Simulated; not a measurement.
# BaAg2Se2, r2SCAN: a self-consistent calculation at fixed positions

Program: an electronic-structure code (development build), plane waves with its own PAW datasets. The cell is disordered. It was generated, and needn't be a real material.

## Input

Lengths are in Å, energies in eV and positions fractional. Keys for the starting density, mixing and convergence are left out.

```yaml
crystal:
  lattice:
    - [4.686353, -3.31283, 1.002676]
    - [1.007804, 4.186306, 0.290936]
    - [-0.025597, 1.046739, 6.216271]
  atoms:
    - { symbol: Ba, position: [0.631904, 0.385237, 0.980143] }
    - { symbol: Ag, position: [0.250448, 0.841289, 0.577134] }
    - { symbol: Ag, position: [0.018069, 0.001675, 0.184758] }
    - { symbol: Se, position: [0.575766, 0.534019, 0.461128] }
    - { symbol: Se, position: [0.80001, 0.097672, 0.586807] }
kpoints:
  mp_grid: { grid: [4, 5, 3], shift: [0.5, 0.0, 0.0] }
magnetization:
  spin_polarized: false
scf:
  occupations: { method: fermi_dirac, width: 0.0221 }
  lower_state_search: "off"
hamiltonian:
  pseudopotentials: { kind: paw }
  xc: r2scan
basis:
  ecutwfc: 500
```

## Result

- Free energy: -32129.3326 eV per cell, -6425.8665 eV per atom (its zero depends on the PAW datasets)
- Energy extrapolated to zero smearing: -32129.3288 eV per cell
- Valence electrons: 80
- k-points at the start of the run: 30
- Spin: not polarised

Electrons near each atom are the smooth valence density's integral over a sphere (radii in Å: Ba 1.40, Ag 1.40, Se 1.40). The spheres may overlap, only waves up to 11 Å⁻¹ are summed, and the values aren't ionic charges.

| Atom | Electrons |
|---|---|
| Ba 1 | 7.37 |
| Ag 2 | 17.89 |
| Ag 3 | 17.97 |
| Se 4 | 15.02 |
| Se 5 | 14.95 |

Long-wave Fourier components of the smooth valence density, as its integral over the cell times exp(-iG·r), in electrons:

| h k l | d, Å | Re | Im |
|---|---|---|---|
| 0 0 1 | 6.054 | -27.3 | -2.78 |
| 1 0 0 | 5.377 | 3.83 | 6.20 |
| 1 0 1 | 4.400 | 10.3 | -9.07 |
| 1 -1 0 | 3.940 | 10.9 | -5.83 |
| 0 1 0 | 3.889 | 17.0 | 4.29 |
| 0 1 1 | 3.767 | -2.68 | -12.3 |
| 1 0 -1 | 3.724 | 10.0 | 9.10 |
| 1 -1 -1 | 3.558 | 12.0 | 17.9 |
| 1 -1 1 | 3.095 | 3.53 | -25.3 |
| 0 0 2 | 3.027 | 16.4 | -23.5 |
| 0 1 -1 | 2.932 | 0.23 | -6.94 |
| 1 0 2 | 2.848 | -21.9 | -11.6 |
| 0 1 2 | 2.780 | -9.20 | -23.7 |
| 1 1 1 | 2.762 | -19.0 | 2.48 |

This state isn't known to be the ground state.
